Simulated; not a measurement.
# Se4Mo4Sb2, PBE: a self-consistent calculation at fixed positions

Program: an electronic-structure code (development build), plane waves with its own PAW datasets. The cell is a known structure type with other elements put in, then strained and with its atoms displaced. It was generated, and needn't be a real material.

## Input

Lengths are in Å, energies in eV and positions fractional. Keys for the starting density, mixing and convergence are left out.

```yaml
crystal:
  lattice:
    - [6.798049, -0.062649, 0.053468]
    - [-0.030629, 3.279026, -0.030018]
    - [-2.527461, -0.061079, 9.695155]
  atoms:
    - { symbol: Se, position: [0.273877, 0.195135, 0.001819] }
    - { symbol: Se, position: [0.735553, 0.737804, 0.006311] }
    - { symbol: Mo, position: [0.655858, 0.256379, 0.475662] }
    - { symbol: Mo, position: [0.334222, 0.71264, 0.551048] }
    - { symbol: Sb, position: [0.99537, 0.188155, 0.34034] }
    - { symbol: Sb, position: [0.010806, 0.724073, 0.643433] }
    - { symbol: Se, position: [0.521712, 0.293769, 0.68811] }
    - { symbol: Se, position: [0.50017, 0.786707, 0.340374] }
    - { symbol: Mo, position: [0.898188, 0.248291, 0.891991] }
    - { symbol: Mo, position: [0.128411, 0.699219, 0.138398] }
kpoints:
  mp_grid: { grid: [3, 6, 2], shift: [0.5, 0.0, 0.5] }
magnetization:
  spin_polarized: false
scf:
  occupations: { method: gaussian, width: 0.1327 }
  lower_state_search: "off"
hamiltonian:
  pseudopotentials: { kind: paw }
  xc: pbe
basis:
  ecutwfc: 420
```

## Result

- Free energy: -54669.3206 eV per cell, -5466.9321 eV per atom (its zero depends on the PAW datasets)
- Energy extrapolated to zero smearing: -54669.2984 eV per cell
- Valence electrons: 150
- k-points at the start of the run: 18
- Spin: not polarised

Electrons near each atom are the smooth valence density's integral over a sphere (radii in Å: Se 1.40, Mo 1.40, Sb 1.40). The spheres may overlap, only waves up to 11 Å⁻¹ are summed, and the values aren't ionic charges.

| Atom | Electrons |
|---|---|
| Se 1 | 15.18 |
| Se 2 | 15.20 |
| Mo 3 | 13.14 |
| Mo 4 | 13.04 |
| Sb 5 | 13.07 |
| Sb 6 | 13.13 |
| Se 7 | 15.58 |
| Se 8 | 15.70 |
| Mo 9 | 12.64 |
| Mo 10 | 12.58 |

Long-wave Fourier components of the smooth valence density, as its integral over the cell times exp(-iG·r), in electrons:

| h k l | d, Å | Re | Im |
|---|---|---|---|
| 0 0 1 | 9.714 | -6.47 | 0.00 |
| 1 0 0 | 6.590 | -1.02 | -0.36 |
| 1 0 -1 | 6.205 | 26.6 | 2.61 |
| 1 0 1 | 4.922 | 12.4 | -3.07 |
| 0 0 2 | 4.857 | 23.7 | -2.79 |
| 1 0 -2 | 4.467 | 15.6 | 3.39 |
| 1 0 2 | 3.520 | -21.3 | 1.12 |
| 2 0 -1 | 3.383 | -24.4 | 3.25 |
| 2 0 0 | 3.295 | 14.0 | -3.32 |
| 0 1 0 | 3.278 | -0.31 | 0.71 |
| 0 0 3 | 3.238 | 39.2 | 1.35 |
| 1 0 -3 | 3.237 | -11.2 | -8.53 |
| 0 1 -1 | 3.123 | -9.86 | 4.62 |
| 2 0 -2 | 3.103 | -32.5 | -2.18 |

This state isn't known to be the ground state.
